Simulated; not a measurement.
# O4IPrBi2, PBE: a self-consistent calculation at fixed positions

Program: an electronic-structure code (development build), plane waves with its own PAW datasets. The cell matches entry 1526535 of the Crystallography Open Database, at 0.990 times its volume per atom.

## Input

Lengths are in Å, energies in eV and positions fractional. Keys for the starting density, mixing and convergence are left out.

```yaml
crystal:
  lattice:
    - [3.95538778, 0.0, 0.0]
    - [0.0, 3.95538778, 0.0]
    - [0.0, 0.0, 9.58601035]
  atoms:
    - { symbol: O, position: [0.5, 0.0, 0.85] }
    - { symbol: O, position: [0.0, 0.5, 0.85] }
    - { symbol: O, position: [0.5, 0.0, 0.15] }
    - { symbol: O, position: [0.0, 0.5, 0.15] }
    - { symbol: I, position: [0.0, 0.0, 0.5] }
    - { symbol: Pr, position: [0.0, 0.0, 0.0], spin: 2, spin_axis: [-0.54856, 0.82429, -0.14013] }
    - { symbol: Bi, position: [0.5, 0.5, 0.7365] }
    - { symbol: Bi, position: [0.5, 0.5, 0.2635] }
kpoints:
  mp_grid: { grid: [5, 5, 2], shift: [0.5, 0.5, 0.0] }
magnetization:
  noncollinear: true
  spin_orbit: false
scf:
  occupations: { method: fermi_dirac, width: 0.0555 }
hamiltonian:
  pseudopotentials: { kind: paw }
  xc: pbe
basis:
  ecutwfc: 420
```

## Result

- Free energy: -41515.1292 eV per cell, -5189.3912 eV per atom (its zero depends on the PAW datasets)
- Energy extrapolated to zero smearing: -41515.0831 eV per cell
- Valence electrons: 84
- k-points at the start of the run: 12
- Spin: spinor wavefunctions
- Total spin moment of the cell: about (-1.1, 1.6, -0.3) μB

Electrons near each atom are the smooth valence density's integral over a sphere (radii in Å: O 0.95, I 1.40, Pr 1.40, Bi 1.40). The spheres may overlap, only waves up to 11 Å⁻¹ are summed, and the values aren't ionic charges. The spin moments are the program's own, under a smooth weight round each atom that overlaps its neighbours', so an atom can show some of a neighbour's spin and they needn't add up to the total.

| Atom | Electrons | Spin moment (x, y, z), μB |
|---|---|---|
| O 1 | 5.68 | -0.01, 0.01, 0.00 |
| O 2 | 5.68 | -0.01, 0.01, 0.00 |
| O 3 | 5.68 | -0.01, 0.01, 0.00 |
| O 4 | 5.68 | -0.01, 0.01, 0.00 |
| I 5 | 15.13 | 0.00, 0.00, 0.00 |
| Pr 6 | 10.46 | -0.97, 1.46, -0.25 |
| Bi 7 | 12.71 | 0.00, 0.00, 0.00 |
| Bi 8 | 12.71 | 0.00, 0.00, 0.00 |

Long-wave Fourier components of the smooth valence density, as its integral over the cell times exp(-iG·r), in electrons:

| h k l | d, Å | Re | Im |
|---|---|---|---|
| 0 0 1 | 9.586 | 7.16 | 0.00 |
| 0 0 2 | 4.793 | -6.12 | 0.00 |
| 0 1 0 | 3.955 | 0.36 | 0.00 |
| 1 0 0 | 3.955 | 0.36 | 0.00 |
| 0 1 1 | 3.656 | -2.88 | 0.00 |
| 0 1 -1 | 3.656 | -2.88 | 0.00 |
| 1 0 1 | 3.656 | -2.88 | 0.00 |
| 1 0 -1 | 3.656 | -2.88 | 0.00 |
| 0 0 3 | 3.195 | -18.2 | 0.00 |
| 0 1 2 | 3.051 | 31.8 | 0.00 |
| 0 1 -2 | 3.051 | 31.8 | 0.00 |
| 1 0 2 | 3.051 | 31.8 | 0.00 |
| 1 0 -2 | 3.051 | 31.8 | 0.00 |
| 1 1 0 | 2.797 | 11.8 | 0.00 |

A later search on this cell and these settings reached a state 1.2 meV per atom lower, so the state above isn't the ground state. An open f shell has many self-consistent states, and a run often ends in a higher one.
